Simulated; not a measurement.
# KF3IrPt2B2Sr, a composed functional: a self-consistent calculation at fixed positions

Program: an electronic-structure code (development build), plane waves with its own PAW datasets. The cell is a stack of two films. It was generated, and needn't be a real material.

## Input

Lengths are in Å, energies in eV and positions fractional. Keys for the starting density, mixing and convergence are left out.

```yaml
crystal:
  lattice:
    - [4.108693, -0.054276, 0.002782]
    - [0.054276, -4.063782, -0.036]
    - [0.006404, 0.082864, 9.364574]
  atoms:
    - { symbol: K, position: [0.263758, 0.507538, 0.33898] }
    - { symbol: F, position: [0.725583, 0.039593, 0.358964] }
    - { symbol: F, position: [0.773665, 0.501262, 0.116623] }
    - { symbol: F, position: [0.211121, 0.04805, 0.118311] }
    - { symbol: Ir, position: [0.7714, 0.99492, 0.101352] }
    - { symbol: Pt, position: [0.306742, 0.921365, 0.803547] }
    - { symbol: Pt, position: [0.872237, 0.405482, 0.81959] }
    - { symbol: B, position: [0.316332, 0.437288, 0.675342] }
    - { symbol: B, position: [0.815034, 0.924819, 0.91641] }
    - { symbol: Sr, position: [0.824034, 0.916322, 0.576526] }
kpoints:
  mp_grid: { grid: [5, 5, 2], shift: [0.5, 0.0, 0.0] }
magnetization:
  spin_polarized: false
scf:
  occupations: { method: fermi_dirac }
  lower_state_search: "off"
hamiltonian:
  pseudopotentials: { kind: paw }
  xc: { exchange: r2scan, correlation: pbesol }
basis:
  ecutwfc: 500
```

## Result

- Free energy: -44918.5670 eV per cell, -4491.8567 eV per atom (its zero depends on the PAW datasets)
- Energy extrapolated to zero smearing: -44918.5204 eV per cell
- Valence electrons: 99
- k-points at the start of the run: 26
- Spin: not polarised

Electrons near each atom are the smooth valence density's integral over a sphere (radii in Å: K 1.40, F 0.96, Ir 1.40, Pt 1.40, B 1.15, Sr 1.40). The spheres may overlap, only waves up to 11 Å⁻¹ are summed, and the values aren't ionic charges.

| Atom | Electrons |
|---|---|
| K 1 | 7.86 |
| F 2 | 6.78 |
| F 3 | 6.80 |
| F 4 | 6.85 |
| Ir 5 | 16.63 |
| Pt 6 | 17.15 |
| Pt 7 | 17.16 |
| B 8 | 2.55 |
| B 9 | 3.61 |
| Sr 10 | 8.26 |

Long-wave Fourier components of the smooth valence density, as its integral over the cell times exp(-iG·r), in electrons:

| h k l | d, Å | Re | Im |
|---|---|---|---|
| 0 0 1 | 9.364 | 20.3 | 8.62 |
| 0 0 2 | 4.682 | -15.9 | 1.33 |
| 1 0 0 | 4.108 | 10.0 | 15.0 |
| 0 1 0 | 4.062 | 17.9 | -0.55 |
| 1 0 1 | 3.764 | 12.7 | 10.0 |
| 1 0 -1 | 3.759 | -2.97 | 3.08 |
| 0 1 -1 | 3.751 | 7.93 | 0.95 |
| 0 1 1 | 3.703 | 3.36 | -6.35 |
| 0 0 3 | 3.121 | -19.2 | -24.4 |
| 0 1 -2 | 3.095 | 3.70 | 12.9 |
| 1 0 2 | 3.090 | 11.3 | 9.12 |
| 1 0 -2 | 3.085 | -9.71 | 13.1 |
| 0 1 2 | 3.042 | 8.29 | -8.83 |
| 1 1 0 | 2.928 | 0.32 | -4.33 |

This state isn't known to be the ground state.
